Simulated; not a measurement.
# SmHg, PBE: a self-consistent calculation at fixed positions

Program: an electronic-structure code (development build), plane waves with its own PAW datasets. The cell is a known structure type with other elements put in, then strained and with its atoms displaced. It was generated, and needn't be a real material.

## Input

Lengths are in Å, energies in eV and positions fractional. Keys for the starting density, mixing and convergence are left out.

```yaml
crystal:
  lattice:
    - [-0.02656, 3.110981, 3.088338]
    - [3.149769, -0.031331, 3.093109]
    - [3.155691, 3.121674, -0.037253]
  atoms:
    - { symbol: Sm, position: [0.009636, 0.001724, 0.989539] }
    - { symbol: Hg, position: [0.485653, 0.505058, 0.517577] }
kpoints:
  mp_grid: { grid: [5, 5, 5], shift: [0.5, 0.5, 0.0] }
magnetization:
  spin_polarized: false
scf:
  occupations: { method: fermi_dirac }
  lower_state_search: "off"
hamiltonian:
  pseudopotentials: { kind: paw }
  xc: pbe
basis:
  ecutwfc: 420
```

## Result

- Free energy: -22054.0031 eV per cell, -11027.0016 eV per atom (its zero depends on the PAW datasets)
- Energy extrapolated to zero smearing: -22053.5571 eV per cell
- Valence electrons: 36
- k-points at the start of the run: 63
- Spin: not polarised

Electrons near each atom are the smooth valence density's integral over a sphere (radii in Å: Sm 1.40, Hg 1.40). The spheres may overlap, only waves up to 11 Å⁻¹ are summed, and the values aren't ionic charges.

| Atom | Electrons |
|---|---|
| Sm 1 | 13.65 |
| Hg 2 | 18.69 |

Long-wave Fourier components of the smooth valence density, as its integral over the cell times exp(-iG·r), in electrons:

| h k l | d, Å | Re | Im |
|---|---|---|---|
| 0 0 1 | 3.642 | -4.11 | 2.27 |
| 0 1 0 | 3.632 | -4.17 | 0.35 |
| 1 0 0 | 3.624 | -4.13 | -1.92 |
| 1 1 1 | 3.584 | -4.14 | 0.69 |
| 0 1 1 | 3.166 | 21.9 | -1.36 |
| 1 0 1 | 3.132 | 21.9 | -0.22 |
| 1 1 0 | 3.109 | 21.7 | 0.12 |
| 1 -1 0 | 2.234 | 15.2 | 0.80 |
| 1 0 -1 | 2.230 | 15.0 | 1.02 |
| 0 1 -1 | 2.221 | 15.1 | 0.24 |
| 1 1 2 | 2.219 | 15.0 | -1.09 |
| 1 2 1 | 2.207 | 15.0 | -0.85 |
| 2 1 1 | 2.192 | 14.8 | -0.06 |
| 1 -1 -1 | 1.911 | -2.20 | -2.20 |

This state isn't known to be the ground state.
